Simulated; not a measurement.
# P2Zn2O8, r2SCAN: a self-consistent calculation at fixed positions

Program: an electronic-structure code (development build), plane waves with its own PAW datasets. The cell is a known structure type with other elements put in, then strained and with its atoms displaced. It was generated, and needn't be a real material.

## Input

Lengths are in Å, energies in eV and positions fractional. Keys for the starting density, mixing and convergence are left out.

```yaml
crystal:
  lattice:
    - [2.476024, 3.700372, -0.010986]
    - [2.555152, -3.753668, 0.041686]
    - [-0.040238, 0.046497, -6.536554]
  atoms:
    - { symbol: P, position: [0.3613, 0.647477, 0.748067] }
    - { symbol: P, position: [0.651668, 0.363656, 0.244699] }
    - { symbol: Zn, position: [0.991616, 0.009555, 0.998564] }
    - { symbol: Zn, position: [0.996459, 0.003541, 0.501523] }
    - { symbol: O, position: [0.704005, 0.772896, 0.755148] }
    - { symbol: O, position: [0.290943, 0.243869, 0.250048] }
    - { symbol: O, position: [0.771674, 0.701714, 0.249354] }
    - { symbol: O, position: [0.234034, 0.306264, 0.75936] }
    - { symbol: O, position: [0.24559, 0.763573, 0.927932] }
    - { symbol: O, position: [0.750753, 0.230933, 0.442011] }
    - { symbol: O, position: [0.740434, 0.235114, 0.068611] }
    - { symbol: O, position: [0.242125, 0.746863, 0.57296] }
kpoints:
  mp_grid: { grid: [4, 4, 3], shift: [0.0, 0.0, 0.0] }
magnetization:
  spin_polarized: false
scf:
  occupations: { method: gaussian, width: 0.2075 }
  lower_state_search: "off"
hamiltonian:
  pseudopotentials: { kind: paw }
  xc: r2scan
basis:
  ecutwfc: 500
```

## Result

- Free energy: -12716.4926 eV per cell, -1059.7077 eV per atom (its zero depends on the PAW datasets)
- Energy extrapolated to zero smearing: -12716.4135 eV per cell
- Valence electrons: 82
- k-points at the start of the run: 26
- Spin: not polarised

Electrons near each atom are the smooth valence density's integral over a sphere (radii in Å: P 1.39, Zn 1.40, O 0.95). The spheres may overlap, only waves up to 11 Å⁻¹ are summed, and the values aren't ionic charges.

| Atom | Electrons |
|---|---|
| P 1 | 12.32 |
| P 2 | 11.37 |
| Zn 3 | 11.96 |
| Zn 4 | 11.87 |
| O 5 | 6.07 |
| O 6 | 5.96 |
| O 7 | 6.05 |
| O 8 | 6.03 |
| O 9 | 6.00 |
| O 10 | 5.89 |
| O 11 | 6.10 |
| O 12 | 6.04 |

Long-wave Fourier components of the smooth valence density, as its integral over the cell times exp(-iG·r), in electrons:

| h k l | d, Å | Re | Im |
|---|---|---|---|
| 0 0 1 | 6.536 | 0.50 | 0.80 |
| 0 1 0 | 4.211 | 14.9 | -0.57 |
| 1 0 0 | 4.129 | 14.5 | 0.76 |
| 1 -1 0 | 3.726 | 15.5 | 2.25 |
| 0 1 -1 | 3.569 | 12.0 | -0.72 |
| 0 1 1 | 3.511 | -11.5 | -0.14 |
| 1 0 -1 | 3.494 | -12.0 | 0.13 |
| 1 0 1 | 3.487 | 11.1 | 0.10 |
| 0 0 2 | 3.268 | 7.15 | 0.13 |
| 1 -1 1 | 3.257 | -9.92 | -0.69 |
| 1 -1 -1 | 3.218 | 10.7 | 0.51 |
| 0 1 -2 | 2.604 | 19.7 | -1.77 |
| 1 0 -2 | 2.565 | 17.3 | 1.09 |
| 1 0 2 | 2.560 | 18.6 | 1.37 |

This state isn't known to be the ground state.
